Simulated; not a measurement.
# Na2S4Sb2, a composed functional: a self-consistent calculation at fixed positions

Program: an electronic-structure code (development build), plane waves with its own PAW datasets. The cell is strained, with displaced atoms. It was generated, and needn't be a real material.

## Input

Lengths are in Å, energies in eV and positions fractional. Keys for the starting density, mixing and convergence are left out.

```yaml
crystal:
  lattice:
    - [5.785502, -0.088664, -0.014328]
    - [-0.095687, 5.795807, -0.047966]
    - [-2.672851, -2.71719, 5.598107]
  atoms:
    - { symbol: Na, position: [0.372706, 0.563132, 0.761394] }
    - { symbol: Na, position: [0.582593, 0.32339, 0.211503] }
    - { symbol: S, position: [0.232457, 0.142839, 0.656194] }
    - { symbol: S, position: [0.726967, 0.895626, 0.236675] }
    - { symbol: Sb, position: [0.10612, 0.86261, 0.242103] }
    - { symbol: Sb, position: [0.86947, 0.149854, 0.725464] }
    - { symbol: S, position: [0.079243, 0.24271, 0.17861] }
    - { symbol: S, position: [0.954458, 0.722324, 0.800749] }
kpoints:
  mp_grid: { grid: [4, 4, 3], shift: [0.5, 0.5, 0.5] }
magnetization:
  spin_polarized: false
scf:
  occupations: { method: fermi_dirac }
  lower_state_search: "off"
hamiltonian:
  pseudopotentials: { kind: paw }
  xc:
    exchange: { pbe: { weight: 1.0, kappa: 0.875, mu: 0.2259 } }
    correlation: { pbe: { weight: 1.0, beta: 0.0594 } }
basis:
  ecutwfc: 420
```

## Result

- Free energy: -19586.3937 eV per cell, -2448.2992 eV per atom (its zero depends on the PAW datasets)
- Energy extrapolated to zero smearing: -19586.3908 eV per cell
- Valence electrons: 72
- k-points at the start of the run: 24
- Spin: not polarised

Electrons near each atom are the smooth valence density's integral over a sphere (radii in Å: Na 1.40, S 1.32, Sb 1.40). The spheres may overlap, only waves up to 11 Å⁻¹ are summed, and the values aren't ionic charges.

| Atom | Electrons |
|---|---|
| Na 1 | 8.49 |
| Na 2 | 8.23 |
| S 3 | 5.62 |
| S 4 | 5.56 |
| Sb 5 | 13.43 |
| Sb 6 | 13.02 |
| S 7 | 5.40 |
| S 8 | 5.32 |

Long-wave Fourier components of the smooth valence density, as the integral over the cell of the density times exp(-iG·r), in electrons:

| h k l | d, Å | Re | Im |
|---|---|---|---|
| 0 0 1 | 5.568 | 2.52 | -0.49 |
| 1 0 0 | 5.192 | 13.8 | -1.34 |
| 0 1 0 | 5.175 | 10.1 | -5.36 |
| 0 1 -1 | 5.105 | -9.68 | 9.01 |
| 1 0 -1 | 5.072 | 1.55 | -0.28 |
| 1 -1 0 | 4.160 | 8.43 | 0.17 |
| 1 1 -1 | 4.028 | -2.10 | 1.66 |
| 1 -1 1 | 3.346 | -22.4 | -1.50 |
| 1 -1 -1 | 3.319 | 22.2 | -2.08 |
| 1 1 0 | 3.313 | 23.7 | 7.28 |
| 1 1 -2 | 3.216 | -20.3 | -5.67 |
| 1 0 1 | 3.165 | -1.69 | 1.62 |
| 0 1 1 | 3.149 | 1.65 | -4.01 |
| 0 1 -2 | 3.102 | 5.80 | 5.67 |

This state isn't known to be the ground state.
